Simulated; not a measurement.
# PtCr, r2SCAN: a self-consistent calculation at fixed positions

Program: an electronic-structure code (development build), plane waves with its own PAW datasets. The cell is a known structure type with other elements put in, then strained and with its atoms displaced. It was generated, and needn't be a real material.

## Input

Lengths are in Å, energies in eV and positions fractional. Keys for the starting density, mixing and convergence are left out.

```yaml
crystal:
  lattice:
    - [2.811477, 0.006888, 0.004619]
    - [0.006888, 2.796869, -0.003847]
    - [0.00604, -0.005031, 3.661576]
  atoms:
    - { symbol: Pt, position: [0.056643, 0.967613, 0.017129] }
    - { symbol: Cr, position: [0.487433, 0.545719, 0.553022] }
kpoints:
  mp_grid: { grid: [6, 6, 5], shift: [0.5, 0.5, 0.5] }
magnetization:
  spin_polarized: false
scf:
  occupations: { method: gaussian, width: 0.0188 }
  lower_state_search: "off"
hamiltonian:
  pseudopotentials: { kind: paw }
  xc: r2scan
basis:
  ecutwfc: 500
```

## Result

- Free energy: -15918.9583 eV per cell, -7959.4792 eV per atom (its zero depends on the PAW datasets)
- Energy extrapolated to zero smearing: -15918.9580 eV per cell
- Valence electrons: 32
- k-points at the start of the run: 90
- Spin: not polarised

Electrons near each atom are the smooth valence density's integral over a sphere (radii in Å: Pt 1.40, Cr 1.40). The spheres may overlap, only waves up to 11 Å⁻¹ are summed, and the values aren't ionic charges.

| Atom | Electrons |
|---|---|
| Pt 1 | 17.21 |
| Cr 2 | 13.54 |

Long-wave Fourier components of the smooth valence density, as the integral over the cell of the density times exp(-iG·r), in electrons:

| h k l | d, Å | Re | Im |
|---|---|---|---|
| 0 0 1 | 3.662 | 2.65 | 2.10 |
| 1 0 0 | 2.811 | 0.65 | -4.29 |
| 0 1 0 | 2.797 | 1.41 | 4.61 |
| 1 0 1 | 2.233 | 13.9 | -5.24 |
| 1 0 -1 | 2.226 | 14.0 | 1.07 |
| 0 1 -1 | 2.226 | 14.5 | 2.65 |
| 0 1 1 | 2.220 | 13.4 | -3.51 |
| 1 1 0 | 1.988 | 12.5 | -2.29 |
| 1 -1 0 | 1.978 | 11.3 | -0.98 |
| 0 0 2 | 1.831 | 9.92 | -4.82 |
| 1 1 1 | 1.747 | -0.07 | 1.62 |
| 1 1 -1 | 1.747 | -0.67 | -0.91 |
| 1 -1 1 | 1.743 | -1.74 | -3.18 |
| 1 -1 -1 | 1.737 | 0.10 | -5.65 |

This state isn't known to be the ground state. Spin polarisation was switched off, and a magnetic state may lie much lower.
